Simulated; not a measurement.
# C5Cl4, r2SCAN: a self-consistent calculation at fixed positions

Program: an electronic-structure code (development build), plane waves with its own PAW datasets. The system is an isolated atom, molecule or cluster in a periodic box.

## Input

Lengths are in Å, energies in eV and positions fractional. Keys for the starting density, mixing and convergence are left out.

```yaml
crystal:
  lattice:
    - [11.335744, 0.0, 0.0]
    - [0.0, 14.149493, 0.0]
    - [0.0, 0.0, 11.704048]
  atoms:
    - { symbol: C, position: [0.446406822, 0.473315491, 0.508733648] }
    - { symbol: C, position: [0.454249941, 0.559087498, 0.435171833], spin: -1.0 }
    - { symbol: C, position: [0.509039368, 0.634599636, 0.469771037] }
    - { symbol: C, position: [0.568318748, 0.709351571, 0.507162656], spin: 1.0 }
    - { symbol: C, position: [0.513264597, 0.394856518, 0.48158142] }
    - { symbol: Cl, position: [0.354448029, 0.469460644, 0.628569495] }
    - { symbol: Cl, position: [0.645551971, 0.706219475, 0.640642062] }
    - { symbol: Cl, position: [0.513531637, 0.290648429, 0.565104645] }
    - { symbol: Cl, position: [0.607396384, 0.395515724, 0.359357938] }
kpoints:
  mp_grid: { grid: [1, 1, 1], shift: [0.0, 0.0, 0.0] }
magnetization:
  spin_polarized: true
scf:
  occupations: { method: fermi_dirac }
hamiltonian:
  pseudopotentials: { kind: paw }
  xc: r2scan
basis:
  ecutwfc: 500
```

## Result

- Free energy: -5586.1268 eV per cell, -620.6808 eV per atom (its zero depends on the PAW datasets)
- Energy extrapolated to zero smearing: -5586.1254 eV per cell
- Valence electrons: 48
- k-points at the start of the run: 1
- Spin: collinear
- Total spin moment of the cell: about 0.0 μB

Electrons near each atom are the smooth valence density's integral over a sphere (radii in Å: C 1.06, Cl 1.28). The spheres may overlap, only waves up to 11 Å⁻¹ are summed, and the values aren't ionic charges. The spin moments are the program's own, from other spheres that don't overlap.

| Atom | Electrons | Spin moment, μB |
|---|---|---|
| C 1 | 4.44 | -0.02 |
| C 2 | 4.29 | -0.02 |
| C 3 | 4.57 | 0.01 |
| C 4 | 4.03 | -0.01 |
| C 5 | 4.26 | 0.05 |
| Cl 6 | 6.34 | -0.02 |
| Cl 7 | 6.24 | 0.00 |
| Cl 8 | 6.31 | 0.01 |
| Cl 9 | 6.29 | 0.00 |

Long-wave Fourier components of the smooth valence density, as its integral over the cell times exp(-iG·r), in electrons:

| h k l | d, Å | Re | Im |
|---|---|---|---|
| 0 1 0 | 14.149 | -29.6 | -0.41 |
| 0 0 1 | 11.704 | -38.0 | 5.10 |
| 1 0 0 | 11.336 | -38.3 | 4.49 |
| 0 1 1 | 9.019 | 19.6 | -0.25 |
| 0 1 -1 | 9.019 | 27.1 | 1.12 |
| 1 1 0 | 8.847 | 19.3 | 3.47 |
| 1 -1 0 | 8.847 | 27.7 | 0.01 |
| 1 0 1 | 8.143 | 33.5 | -4.88 |
| 1 0 -1 | 8.143 | 29.0 | -0.36 |
| 0 2 0 | 7.075 | -0.02 | 4.98 |
| 1 1 1 | 7.058 | -19.1 | -9.75 |
| 1 1 -1 | 7.058 | -13.3 | 3.74 |
| 1 -1 1 | 7.058 | -28.0 | 4.96 |
| 1 -1 -1 | 7.058 | -16.1 | -5.80 |

This state isn't known to be the ground state.
